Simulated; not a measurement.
# Ti2Ge2Tl2, PBE: a self-consistent calculation at fixed positions

Program: an electronic-structure code (development build), plane waves with its own PAW datasets. The cell is a known structure type with other elements put in, then strained and with its atoms displaced. It was generated, and needn't be a real material.

## Input

Lengths are in Å, energies in eV and positions fractional. Keys for the starting density, mixing and convergence are left out.

```yaml
crystal:
  lattice:
    - [3.692539, -0.086315, -0.128607]
    - [-0.086315, 3.667997, -0.043779]
    - [-0.285328, -0.097128, 8.447659]
  atoms:
    - { symbol: Ti, position: [0.282355, 0.207554, 0.255417] }
    - { symbol: Ti, position: [0.759218, 0.74566, 0.769454] }
    - { symbol: Ge, position: [0.764863, 0.19238, 0.008452] }
    - { symbol: Ge, position: [0.283994, 0.698429, 0.998946] }
    - { symbol: Tl, position: [0.238511, 0.262598, 0.651939] }
    - { symbol: Tl, position: [0.749198, 0.776121, 0.393975] }
kpoints:
  mp_grid: { grid: [5, 5, 2], shift: [0.5, 0.0, 0.5] }
magnetization:
  spin_polarized: false
scf:
  occupations: { method: fermi_dirac }
  lower_state_search: "off"
hamiltonian:
  pseudopotentials: { kind: paw }
  xc: pbe
basis:
  ecutwfc: 420
```

## Result

- Free energy: -36476.7531 eV per cell, -6079.4589 eV per atom (its zero depends on the PAW datasets)
- Energy extrapolated to zero smearing: -36476.6514 eV per cell
- Valence electrons: 78
- k-points at the start of the run: 25
- Spin: not polarised

Electrons near each atom are the smooth valence density's integral over a sphere (radii in Å: Ti 1.40, Ge 1.40, Tl 1.40). The spheres may overlap, only waves up to 11 Å⁻¹ are summed, and the values aren't ionic charges.

| Atom | Electrons |
|---|---|
| Ti 1 | 10.82 |
| Ti 2 | 11.02 |
| Ge 3 | 13.22 |
| Ge 4 | 13.20 |
| Tl 5 | 11.49 |
| Tl 6 | 11.46 |

Long-wave Fourier components of the smooth valence density, as its integral over the cell times exp(-iG·r), in electrons:

| h k l | d, Å | Re | Im |
|---|---|---|---|
| 0 0 1 | 8.431 | 11.2 | 1.67 |
| 0 0 2 | 4.215 | 3.83 | 2.02 |
| 1 0 0 | 3.683 | -1.91 | 0.43 |
| 0 1 0 | 3.664 | 3.09 | 0.40 |
| 1 0 -1 | 3.464 | 2.52 | -2.76 |
| 0 1 -1 | 3.393 | 4.72 | 3.66 |
| 0 1 1 | 3.329 | -5.41 | -3.94 |
| 1 0 1 | 3.292 | -5.30 | 2.24 |
| 1 0 -2 | 2.874 | 12.5 | 4.51 |
| 0 0 3 | 2.810 | 25.4 | -4.91 |
| 0 1 -2 | 2.801 | 13.6 | 2.49 |
| 0 1 2 | 2.731 | -14.9 | 4.79 |
| 1 0 2 | 2.683 | -12.0 | 3.02 |
| 1 -1 0 | 2.662 | 8.26 | 6.97 |

This state isn't known to be the ground state.
